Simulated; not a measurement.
# Sc2Si2Sm2, r2SCAN: a self-consistent calculation at fixed positions

Program: an electronic-structure code (development build), plane waves with its own PAW datasets. The cell matches entry 1536911 of the Crystallography Open Database, at 1.049 times its volume per atom.

## Input

Lengths are in Å, energies in eV and positions fractional. Keys for the starting density, mixing and convergence are left out.

```yaml
crystal:
  lattice:
    - [0.0, 4.323826, 0.0]
    - [4.323826, 0.0, 0.0]
    - [2.161913, 2.161913, -7.905843]
  atoms:
    - { symbol: Sc, position: [0.5, 0.0, 0.0] }
    - { symbol: Sc, position: [0.0, 0.5, 0.0] }
    - { symbol: Si, position: [0.12, 0.12, 0.76] }
    - { symbol: Si, position: [0.88, 0.88, 0.24] }
    - { symbol: Sm, position: [0.3249, 0.3249, 0.3502] }
    - { symbol: Sm, position: [0.6751, 0.6751, 0.6498] }
kpoints:
  mp_grid: { grid: [4, 4, 3], shift: [0.0, 0.0, 0.0] }
magnetization:
  spin_polarized: false
scf:
  occupations: { method: fermi_dirac, width: 0.0907 }
  lower_state_search: standard
hamiltonian:
  pseudopotentials: { kind: paw }
  xc: r2scan
basis:
  ecutwfc: 500
```

## Result

- Free energy: -22069.4353 eV per cell, -3678.2392 eV per atom (its zero depends on the PAW datasets)
- Energy extrapolated to zero smearing: -22069.2709 eV per cell
- Valence electrons: 62
- k-points at the start of the run: 26 (the crystal's symmetry wasn't imposed)
- Spin: not polarised

Electrons near each atom are the smooth valence density's integral over a sphere (radii in Å: Sc 1.40, Si 1.40, Sm 1.40). The spheres may overlap, only waves up to 11 Å⁻¹ are summed, and the values aren't ionic charges.

| Atom | Electrons |
|---|---|
| Sc 1 | 9.52 |
| Sc 2 | 9.52 |
| Si 3 | 3.33 |
| Si 4 | 3.33 |
| Sm 5 | 13.66 |
| Sm 6 | 13.66 |

Long-wave Fourier components of the smooth valence density, as its integral over the cell times exp(-iG·r), in electrons:

| h k l | d, Å | Re | Im |
|---|---|---|---|
| 0 0 1 | 7.906 | 3.53 | 0.00 |
| 0 1 0 | 4.171 | -7.03 | 0.00 |
| 0 1 1 | 4.171 | -7.03 | 0.00 |
| 1 0 0 | 4.171 | -7.01 | 0.00 |
| 1 0 1 | 4.171 | -7.01 | 0.00 |
| 0 0 2 | 3.953 | 4.53 | 0.00 |
| 0 1 2 | 3.343 | 16.9 | 0.00 |
| 0 1 -1 | 3.343 | 16.9 | 0.00 |
| 1 0 2 | 3.343 | 16.8 | 0.00 |
| 1 0 -1 | 3.343 | 16.8 | 0.00 |
| 1 1 1 | 3.057 | 7.40 | 0.00 |
| 1 -1 0 | 3.057 | 7.40 | 0.00 |
| 1 1 0 | 2.852 | -21.5 | 0.00 |
| 1 1 2 | 2.852 | -21.6 | 0.00 |

This state isn't known to be the ground state.
